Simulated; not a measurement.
# Na8O6Fe2, PBE: a self-consistent calculation at fixed positions

Program: an electronic-structure code (development build), plane waves with its own PAW datasets. The cell is disordered. It was generated, and needn't be a real material.

## Input

Lengths are in Å, energies in eV and positions fractional. Keys for the starting density, mixing and convergence are left out.

```yaml
crystal:
  lattice:
    - [6.244873, -0.152989, 1.081664]
    - [0.671891, 7.378042, 0.499707]
    - [0.859661, -0.048421, 6.015901]
  atoms:
    - { symbol: Na, position: [0.055802, 0.816091, 0.420408] }
    - { symbol: Na, position: [0.714813, 0.597169, 0.356845] }
    - { symbol: O, position: [0.360239, 0.750379, 0.097998] }
    - { symbol: O, position: [0.938037, 0.2496, 0.769036] }
    - { symbol: Na, position: [0.107193, 0.367787, 0.386956] }
    - { symbol: Na, position: [0.87814, 0.870294, 0.974004] }
    - { symbol: Na, position: [0.373103, 0.068522, 0.105019] }
    - { symbol: Na, position: [0.413792, 0.332809, 0.663881] }
    - { symbol: O, position: [0.597509, 0.984675, 0.387456] }
    - { symbol: O, position: [0.554655, 0.569974, 0.063311] }
    - { symbol: Na, position: [0.791777, 0.230748, 0.174906] }
    - { symbol: Na, position: [0.347583, 0.764707, 0.718449] }
    - { symbol: O, position: [0.101501, 0.078101, 0.601352] }
    - { symbol: O, position: [0.128512, 0.106536, 0.8749] }
    - { symbol: Fe, position: [0.751272, 0.078378, 0.635641] }
    - { symbol: Fe, position: [0.857706, 0.547551, 0.779139] }
kpoints:
  mp_grid: { grid: [3, 3, 3], shift: [0.5, 0.0, 0.0] }
magnetization:
  spin_polarized: false
scf:
  occupations: { method: fermi_dirac }
  lower_state_search: "off"
hamiltonian:
  pseudopotentials: { kind: paw }
  xc: pbe
basis:
  ecutwfc: 420
```

## Result

- Free energy: -24240.8359 eV per cell, -1515.0522 eV per atom (its zero depends on the PAW datasets)
- Energy extrapolated to zero smearing: -24240.5469 eV per cell
- Valence electrons: 140
- k-points at the start of the run: 14
- Spin: not polarised

Electrons near each atom are the smooth valence density's integral over a sphere (radii in Å: Na 1.40, O 0.95, Fe 1.40). The spheres may overlap, only waves up to 11 Å⁻¹ are summed, and the values aren't ionic charges.

| Atom | Electrons |
|---|---|
| Na 1 | 8.41 |
| Na 2 | 8.36 |
| O 3 | 5.43 |
| O 4 | 5.47 |
| Na 5 | 8.35 |
| Na 6 | 8.35 |
| Na 7 | 8.32 |
| Na 8 | 8.28 |
| O 9 | 5.44 |
| O 10 | 5.40 |
| Na 11 | 8.39 |
| Na 12 | 8.28 |
| O 13 | 5.46 |
| O 14 | 5.46 |
| Fe 15 | 15.33 |
| Fe 16 | 15.22 |

Long-wave Fourier components of the smooth valence density, as its integral over the cell times exp(-iG·r), in electrons:

| h k l | d, Å | Re | Im |
|---|---|---|---|
| 0 1 0 | 7.394 | 11.0 | -4.12 |
| 1 0 0 | 6.021 | 12.0 | 18.4 |
| 0 0 1 | 5.774 | -7.25 | 17.4 |
| 1 0 1 | 4.996 | -11.1 | 9.64 |
| 1 1 0 | 4.806 | 4.09 | -11.6 |
| 0 1 1 | 4.666 | 4.33 | 7.15 |
| 1 -1 0 | 4.543 | -2.56 | 0.38 |
| 0 1 -1 | 4.443 | -7.57 | 6.71 |
| 1 1 1 | 4.327 | 1.39 | -11.0 |
| 1 -1 1 | 3.975 | 2.82 | -5.86 |
| 0 2 0 | 3.697 | 3.24 | -16.2 |
| 1 0 -1 | 3.649 | -1.93 | -12.9 |
| 1 1 -1 | 3.276 | 3.41 | -17.6 |
| 1 -1 -1 | 3.268 | 4.05 | -9.23 |

This state isn't known to be the ground state.
